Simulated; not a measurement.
# PtSr2Cl6, a composed functional: a self-consistent calculation at fixed positions

Program: an electronic-structure code (development build), plane waves with its own PAW datasets. The cell is a known structure type with other elements put in, at an estimated volume. It was generated, and needn't be a real material.

## Input

Lengths are in Å, energies in eV and positions fractional. Keys for the starting density, mixing and convergence are left out.

```yaml
crystal:
  lattice:
    - [0.0, 4.916365, 4.916365]
    - [4.916365, 0.0, 4.916365]
    - [4.916365, 4.916365, 0.0]
  atoms:
    - { symbol: Pt, position: [0.0, 0.0, 0.0] }
    - { symbol: Sr, position: [0.25, 0.25, 0.25] }
    - { symbol: Sr, position: [0.75, 0.75, 0.75] }
    - { symbol: Cl, position: [0.76, 0.24, 0.24] }
    - { symbol: Cl, position: [0.24, 0.76, 0.24] }
    - { symbol: Cl, position: [0.24, 0.76, 0.76] }
    - { symbol: Cl, position: [0.76, 0.24, 0.76] }
    - { symbol: Cl, position: [0.24, 0.24, 0.76] }
    - { symbol: Cl, position: [0.76, 0.76, 0.24] }
kpoints:
  mp_grid: { grid: [3, 3, 3], shift: [0.0, 0.0, 0.0] }
magnetization:
  spin_polarized: false
scf:
  occupations: { method: fermi_dirac }
  lower_state_search: "off"
hamiltonian:
  pseudopotentials: { kind: paw }
  xc: { exchange: { pbe: 0.49, slater: 0.51 }, correlation: pbesol }
basis:
  ecutwfc: 420
```

## Result

- Free energy: -25650.1119 eV per cell, -2850.0124 eV per atom (its zero depends on the PAW datasets)
- Energy extrapolated to zero smearing: -25650.0346 eV per cell
- Valence electrons: 80
- k-points at the start of the run: 4
- Spin: not polarised

Electrons near each atom are the smooth valence density's integral over a sphere (radii in Å: Pt 1.40, Sr 1.40, Cl 1.28). The spheres may overlap, only waves up to 11 Å⁻¹ are summed, and the values aren't ionic charges.

| Atom | Electrons |
|---|---|
| Pt 1 | 17.29 |
| Sr 2 | 7.83 |
| Sr 3 | 7.83 |
| Cl 4 | 6.22 |
| Cl 5 | 6.22 |
| Cl 6 | 6.22 |
| Cl 7 | 6.22 |
| Cl 8 | 6.22 |
| Cl 9 | 6.22 |

Long-wave Fourier components of the smooth valence density, as its integral over the cell times exp(-iG·r), in electrons:

| h k l | d, Å | Re | Im |
|---|---|---|---|
| 0 0 1 | 5.677 | 17.5 | 0.00 |
| 0 1 0 | 5.677 | 17.5 | 0.00 |
| 1 0 0 | 5.677 | 17.5 | 0.00 |
| 1 1 1 | 5.677 | 17.5 | 0.00 |
| 0 1 1 | 4.916 | 12.0 | 0.00 |
| 1 0 1 | 4.916 | 12.0 | 0.00 |
| 1 1 0 | 4.916 | 12.0 | 0.00 |
| 0 1 -1 | 3.476 | 14.5 | 0.00 |
| 1 0 -1 | 3.476 | 14.5 | 0.00 |
| 1 1 2 | 3.476 | 14.5 | 0.00 |
| 1 2 1 | 3.476 | 14.5 | 0.00 |
| 1 -1 0 | 3.476 | 14.5 | 0.00 |
| 2 1 1 | 3.476 | 14.5 | 0.00 |
| 0 1 2 | 2.965 | 10.3 | 0.00 |

This state isn't known to be the ground state.
